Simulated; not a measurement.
# O6CoReSr2, LDA: a self-consistent calculation at fixed positions

Program: an electronic-structure code (development build), plane waves with its own PAW datasets. The cell is a slab in vacuum. It was generated, and needn't be a real material.

## Input

Lengths are in Å, energies in eV and positions fractional. Keys for the starting density, mixing and convergence are left out.

```yaml
crystal:
  lattice:
    - [9.592811, 0.0, 0.0]
    - [1.586016, 5.305256, 0.0]
    - [0.0, 0.0, 18.98966906]
  atoms:
    - { symbol: O, position: [0.540444, 0.477418, 0.52383011] }
    - { symbol: O, position: [0.566787, 0.938622, 0.50906851] }
    - { symbol: O, position: [0.814533, 0.788598, 0.46075937] }
    - { symbol: O, position: [0.787288, 0.286429, 0.46561334] }
    - { symbol: Co, position: [0.412909, 0.222569, 0.5523882] }
    - { symbol: Re, position: [0.676543, 0.596306, 0.49122228] }
    - { symbol: Sr, position: [0.027399, 0.429975, 0.51027765] }
    - { symbol: Sr, position: [0.320822, 0.779749, 0.45245548] }
    - { symbol: O, position: [0.321272, 0.310215, 0.4476118] }
    - { symbol: O, position: [0.052007, 0.916505, 0.51088856] }
kpoints:
  mp_grid: { grid: [2, 4, 1], shift: [0.5, 0.5, 0.0] }
magnetization:
  spin_polarized: false
scf:
  occupations: { method: fermi_dirac }
  lower_state_search: "off"
hamiltonian:
  pseudopotentials: { kind: paw }
  xc: lda
efield:
  axis: 3
  dipole_correction: true
  amplitude: -0.066
basis:
  ecutwfc: 420
```

## Result

- Free energy: -25881.0764 eV per cell, -2588.1076 eV per atom (its zero depends on the PAW datasets)
- Energy extrapolated to zero smearing: -25880.8152 eV per cell
- Valence electrons: 88
- k-points at the start of the run: 4
- Spin: not polarised

Electrons near each atom are the smooth valence density's integral over a sphere (radii in Å: O 0.95, Co 1.39, Re 1.40, Sr 1.40). The spheres may overlap, only waves up to 11 Å⁻¹ are summed, and the values aren't ionic charges.

| Atom | Electrons |
|---|---|
| O 1 | 5.73 |
| O 2 | 5.56 |
| O 3 | 5.44 |
| O 4 | 5.56 |
| Co 5 | 16.14 |
| Re 6 | 14.65 |
| Sr 7 | 7.95 |
| Sr 8 | 7.95 |
| O 9 | 5.39 |
| O 10 | 5.34 |

Long-wave Fourier components of the smooth valence density, as its integral over the cell times exp(-iG·r), in electrons:

| h k l | d, Å | Re | Im |
|---|---|---|---|
| 0 0 1 | 18.990 | -84.8 | -0.67 |
| 0 0 2 | 9.495 | 75.8 | 1.15 |
| 1 0 0 | 9.191 | -19.4 | 2.47 |
| 1 0 1 | 8.273 | 20.1 | -6.40 |
| 1 0 -1 | 8.273 | 16.4 | 0.14 |
| 1 0 2 | 6.604 | -18.7 | 11.1 |
| 1 0 -2 | 6.604 | -11.4 | -1.20 |
| 0 0 3 | 6.330 | -62.5 | -1.29 |
| 0 1 0 | 5.305 | -9.64 | -5.16 |
| 1 1 0 | 5.299 | -10.5 | -0.75 |
| 1 0 3 | 5.213 | 15.6 | -15.8 |
| 1 0 -3 | 5.213 | 5.19 | 0.81 |
| 0 1 1 | 5.110 | 14.9 | 5.53 |
| 0 1 -1 | 5.110 | 4.00 | 3.46 |

This state isn't known to be the ground state.
